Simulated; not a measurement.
# Au2Br6Cs2, PBE: a self-consistent calculation at fixed positions

Program: an electronic-structure code (development build), plane waves with its own PAW datasets. The cell is disordered. It was generated, and needn't be a real material.

## Input

Lengths are in Å, energies in eV and positions fractional. Keys for the starting density, mixing and convergence are left out.

```yaml
crystal:
  lattice:
    - [7.972345, -0.869029, -0.985345]
    - [1.358206, 7.583672, -0.345558]
    - [-0.193277, 0.853231, 5.863799]
  atoms:
    - { symbol: Au, position: [0.360662, 0.473195, 0.407074] }
    - { symbol: Au, position: [0.478557, 0.150372, 0.011378] }
    - { symbol: Br, position: [0.112092, 0.374621, 0.684668] }
    - { symbol: Br, position: [0.778534, 0.874372, 0.105526] }
    - { symbol: Br, position: [0.118179, 0.270224, 0.151353] }
    - { symbol: Br, position: [0.508493, 0.809457, 0.397863] }
    - { symbol: Br, position: [0.656719, 0.544136, 0.169343] }
    - { symbol: Br, position: [0.102515, 0.928026, 0.301643] }
    - { symbol: Cs, position: [0.755973, 0.151849, 0.572476] }
    - { symbol: Cs, position: [0.264884, 0.761235, 0.852845] }
kpoints:
  mp_grid: { grid: [3, 3, 3], shift: [0.5, 0.5, 0.0] }
magnetization:
  spin_polarized: false
scf:
  occupations: { method: fermi_dirac }
  lower_state_search: "off"
hamiltonian:
  pseudopotentials: { kind: paw }
  xc: pbe
basis:
  ecutwfc: 420
```

## Result

- Free energy: -54341.2051 eV per cell, -5434.1205 eV per atom (its zero depends on the PAW datasets)
- Energy extrapolated to zero smearing: -54341.0840 eV per cell
- Valence electrons: 98
- k-points at the start of the run: 14
- Spin: not polarised

Electrons near each atom are the smooth valence density's integral over a sphere (radii in Å: Au 1.40, Br 1.40, Cs 1.40). The spheres may overlap, only waves up to 11 Å⁻¹ are summed, and the values aren't ionic charges.

| Atom | Electrons |
|---|---|
| Au 1 | 17.56 |
| Au 2 | 17.56 |
| Br 3 | 5.96 |
| Br 4 | 5.95 |
| Br 5 | 5.92 |
| Br 6 | 6.00 |
| Br 7 | 5.96 |
| Br 8 | 5.99 |
| Cs 9 | 6.69 |
| Cs 10 | 6.70 |

Long-wave Fourier components of the smooth valence density, as its integral over the cell times exp(-iG·r), in electrons:

| h k l | d, Å | Re | Im |
|---|---|---|---|
| 1 0 0 | 7.932 | -23.5 | -16.2 |
| 0 1 0 | 7.648 | -1.23 | -11.7 |
| 0 0 1 | 5.811 | 2.61 | -18.6 |
| 1 1 0 | 5.773 | 0.50 | 17.7 |
| 1 -1 0 | 5.272 | 5.39 | 9.43 |
| 1 0 -1 | 5.139 | -4.61 | -2.59 |
| 0 1 1 | 4.882 | 20.5 | -1.84 |
| 0 1 -1 | 4.408 | 14.9 | -8.96 |
| 1 0 1 | 4.338 | -5.61 | 12.9 |
| 1 -1 -1 | 4.336 | -8.49 | -4.75 |
| 1 1 -1 | 4.199 | -18.9 | 1.71 |
| 1 1 1 | 4.000 | -17.2 | -1.73 |
| 2 0 0 | 3.966 | 2.84 | 3.81 |
| 0 2 0 | 3.824 | 2.07 | 0.71 |

This state isn't known to be the ground state.
